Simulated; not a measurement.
# H2Br2, PBE: a self-consistent calculation at fixed positions

Program: an electronic-structure code (development build), plane waves with its own PAW datasets. The cell is strained, with displaced atoms. It was generated, and needn't be a real material.

## Input

Lengths are in Å, energies in eV and positions fractional. Keys for the starting density, mixing and convergence are left out.

```yaml
crystal:
  lattice:
    - [-2.798809, 0.02824, 3.088561]
    - [2.855792, 0.071749, 3.140769]
    - [0.044174, 5.474381, 0.093013]
  atoms:
    - { symbol: H, position: [0.05765, 0.988185, 0.986077] }
    - { symbol: H, position: [0.454551, 0.494924, 0.465178] }
    - { symbol: Br, position: [0.989304, 0.975721, 0.540378] }
    - { symbol: Br, position: [0.495943, 0.492618, 0.021803] }
kpoints:
  mp_grid: { grid: [4, 4, 4], shift: [0.5, 0.5, 0.5] }
magnetization:
  spin_polarized: false
scf:
  occupations: { method: fermi_dirac }
  lower_state_search: "off"
hamiltonian:
  pseudopotentials: { kind: paw }
  xc: pbe
basis:
  ecutwfc: 420
```

## Result

- Free energy: -5593.9182 eV per cell, -1398.4795 eV per atom (its zero depends on the PAW datasets)
- Energy extrapolated to zero smearing: -5593.9096 eV per cell
- Valence electrons: 16
- k-points at the start of the run: 32
- Spin: not polarised

Electrons near each atom are the smooth valence density's integral over a sphere (radii in Å: H 0.66, Br 1.40). The spheres may overlap, only waves up to 11 Å⁻¹ are summed, and the values aren't ionic charges.

| Atom | Electrons |
|---|---|
| H 1 | 0.34 |
| H 2 | 0.34 |
| Br 3 | 5.79 |
| Br 4 | 5.78 |

Long-wave Fourier components of the smooth valence density, as its integral over the cell times exp(-iG·r), in electrons:

| h k l | d, Å | Re | Im |
|---|---|---|---|
| 0 0 1 | 5.472 | 0.13 | 0.51 |
| 0 1 0 | 4.223 | -0.04 | 0.51 |
| 1 0 0 | 4.148 | -0.01 | -0.27 |
| 0 1 1 | 3.399 | -5.81 | 0.96 |
| 1 0 1 | 3.323 | -5.61 | 1.17 |
| 0 1 -1 | 3.290 | -5.18 | -2.07 |
| 1 0 -1 | 3.289 | -5.33 | -1.84 |
| 1 1 0 | 3.113 | 6.67 | 0.85 |
| 1 -1 0 | 2.827 | 5.69 | -0.34 |
| 1 1 1 | 2.745 | 0.04 | -0.37 |
| 0 0 2 | 2.736 | 5.08 | -1.44 |
| 1 1 -1 | 2.668 | 0.17 | -0.70 |
| 1 -1 -1 | 2.527 | -0.05 | -0.32 |
| 1 -1 1 | 2.496 | 0.11 | 0.01 |

This state isn't known to be the ground state.
